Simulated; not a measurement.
# Ag4Cd4C4B2N2, r2SCAN: a self-consistent calculation at fixed positions

Program: an electronic-structure code (development build), plane waves with its own PAW datasets. The cell is a stack of two films. It was generated, and needn't be a real material.

## Input

Lengths are in Å, energies in eV and positions fractional. Keys for the starting density, mixing and convergence are left out.

```yaml
crystal:
  lattice:
    - [3.41077, -0.099181, 0.006525]
    - [0.099841, -3.428738, 0.037349]
    - [0.03128, -0.177874, 16.414422]
  atoms:
    - { symbol: Ag, position: [0.888068, 0.296378, 0.146546] }
    - { symbol: Ag, position: [0.884095, 0.289758, 0.325424] }
    - { symbol: Ag, position: [0.929153, 0.282346, 0.515126] }
    - { symbol: Ag, position: [0.920417, 0.272785, 0.699002] }
    - { symbol: Cd, position: [0.408925, 0.787781, 0.046734] }
    - { symbol: Cd, position: [0.433803, 0.797925, 0.2347] }
    - { symbol: Cd, position: [0.424469, 0.776811, 0.426786] }
    - { symbol: Cd, position: [0.425075, 0.778526, 0.609398] }
    - { symbol: C, position: [0.79891, 0.564865, 0.791493] }
    - { symbol: C, position: [0.269098, 0.044159, 0.783802] }
    - { symbol: B, position: [0.801584, 0.000738, 0.899108] }
    - { symbol: B, position: [0.274157, 0.518989, 0.901069] }
    - { symbol: "N", position: [0.651441, 0.30807, 0.964099] }
    - { symbol: "N", position: [0.04358, 0.266782, 0.833999] }
    - { symbol: C, position: [0.539197, 0.791421, 0.838692] }
    - { symbol: C, position: [0.053425, 0.757189, 0.963301] }
kpoints:
  mp_grid: { grid: [5, 5, 2], shift: [0.0, 0.5, 0.0] }
magnetization:
  spin_polarized: false
scf:
  occupations: { method: fermi_dirac }
  lower_state_search: "off"
hamiltonian:
  pseudopotentials: { kind: paw }
  xc: r2scan
basis:
  ecutwfc: 500
```

## Result

- Free energy: -65565.7105 eV per cell, -4097.8569 eV per atom (its zero depends on the PAW datasets)
- Energy extrapolated to zero smearing: -65565.6544 eV per cell
- Valence electrons: 188
- k-points at the start of the run: 26
- Spin: not polarised

Electrons near each atom are the smooth valence density's integral over a sphere (radii in Å: Ag 1.40, Cd 1.40, C 1.06, B 1.15, N 1.02). The spheres may overlap, only waves up to 11 Å⁻¹ are summed, and the values aren't ionic charges.

| Atom | Electrons |
|---|---|
| Ag 1 | 18.15 |
| Ag 2 | 18.16 |
| Ag 3 | 18.19 |
| Ag 4 | 18.79 |
| Cd 5 | 19.27 |
| Cd 6 | 18.89 |
| Cd 7 | 18.84 |
| Cd 8 | 18.84 |
| C 9 | 4.61 |
| C 10 | 4.58 |
| B 11 | 4.14 |
| B 12 | 3.83 |
| N 13 | 4.93 |
| N 14 | 5.77 |
| C 15 | 4.87 |
| C 16 | 4.34 |

Long-wave Fourier components of the smooth valence density, as its integral over the cell times exp(-iG·r), in electrons:

| h k l | d, Å | Re | Im |
|---|---|---|---|
| 0 0 1 | 16.412 | -14.1 | -12.9 |
| 0 0 2 | 8.206 | -1.00 | -14.6 |
| 0 0 3 | 5.471 | 2.36 | -2.28 |
| 0 0 4 | 4.103 | 3.40 | 0.29 |
| 0 1 0 | 3.424 | -0.07 | 2.01 |
| 1 0 0 | 3.406 | -4.32 | 5.15 |
| 0 1 1 | 3.366 | 8.56 | 5.26 |
| 0 1 -1 | 3.337 | -6.58 | 6.29 |
| 1 0 1 | 3.337 | -3.20 | 8.94 |
| 1 0 -1 | 3.333 | -6.16 | -12.6 |
| 0 0 5 | 3.282 | 1.71 | -10.7 |
| 0 1 2 | 3.184 | 2.32 | 16.6 |
| 1 0 2 | 3.149 | -14.8 | -8.77 |
| 1 0 -2 | 3.143 | -12.3 | -12.3 |

This state isn't known to be the ground state.
